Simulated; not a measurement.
# Yb2As4Cu2, LDA: a self-consistent calculation at fixed positions

Program: an electronic-structure code (development build), plane waves with its own PAW datasets. The cell is a known structure type with other elements put in, at an estimated volume. It was generated, and needn't be a real material.

## Input

Lengths are in Å, energies in eV and positions fractional. Keys for the starting density, mixing and convergence are left out.

```yaml
crystal:
  lattice:
    - [3.86906381, 0.0, 0.0]
    - [0.0, 3.86906381, 0.0]
    - [0.0, 0.0, 9.83287608]
  atoms:
    - { symbol: Yb, position: [0.25, 0.25, 0.23757] }
    - { symbol: Yb, position: [0.75, 0.75, 0.76243] }
    - { symbol: As, position: [0.75, 0.25, 0.0] }
    - { symbol: As, position: [0.25, 0.75, 0.0] }
    - { symbol: As, position: [0.75, 0.75, 0.33914] }
    - { symbol: As, position: [0.25, 0.25, 0.66086] }
    - { symbol: Cu, position: [0.75, 0.25, 0.5] }
    - { symbol: Cu, position: [0.25, 0.75, 0.5] }
kpoints:
  mp_grid: { grid: [5, 5, 2], shift: [0.5, 0.5, 0.0] }
magnetization:
  spin_polarized: false
scf:
  occupations: { method: fermi_dirac }
  lower_state_search: "off"
hamiltonian:
  pseudopotentials: { kind: paw }
  xc: lda
basis:
  ecutwfc: 420
```

## Result

- Free energy: -59333.2670 eV per cell, -7416.6584 eV per atom (its zero depends on the PAW datasets)
- Energy extrapolated to zero smearing: -59333.1234 eV per cell
- Valence electrons: 146
- k-points at the start of the run: 12
- Spin: not polarised

Electrons near each atom are the smooth valence density's integral over a sphere (radii in Å: Yb 1.40, As 1.40, Cu 1.40). The spheres may overlap, only waves up to 11 Å⁻¹ are summed, and the values aren't ionic charges.

| Atom | Electrons |
|---|---|
| Yb 1 | 22.10 |
| Yb 2 | 22.10 |
| As 3 | 14.04 |
| As 4 | 14.04 |
| As 5 | 14.30 |
| As 6 | 14.30 |
| Cu 7 | 18.72 |
| Cu 8 | 18.72 |

Long-wave Fourier components of the smooth valence density, as its integral over the cell times exp(-iG·r), in electrons:

| h k l | d, Å | Re | Im |
|---|---|---|---|
| 0 0 1 | 9.833 | -19.9 | 0.00 |
| 0 0 2 | 4.916 | 8.09 | 0.00 |
| 0 1 1 | 3.600 | -17.0 | 0.00 |
| 0 1 -1 | 3.600 | 17.0 | 0.00 |
| 1 0 1 | 3.600 | -17.0 | 0.00 |
| 1 0 -1 | 3.600 | 17.0 | 0.00 |
| 0 0 3 | 3.278 | 4.01 | 0.00 |
| 0 1 2 | 3.041 | -23.4 | 0.00 |
| 0 1 -2 | 3.041 | 23.4 | 0.00 |
| 1 0 2 | 3.041 | -23.4 | 0.00 |
| 1 0 -2 | 3.041 | 23.4 | 0.00 |
| 1 1 0 | 2.736 | -3.05 | 0.00 |
| 1 -1 0 | 2.736 | 3.05 | 0.00 |
| 1 1 1 | 2.636 | -1.54 | 0.00 |

This state isn't known to be the ground state.
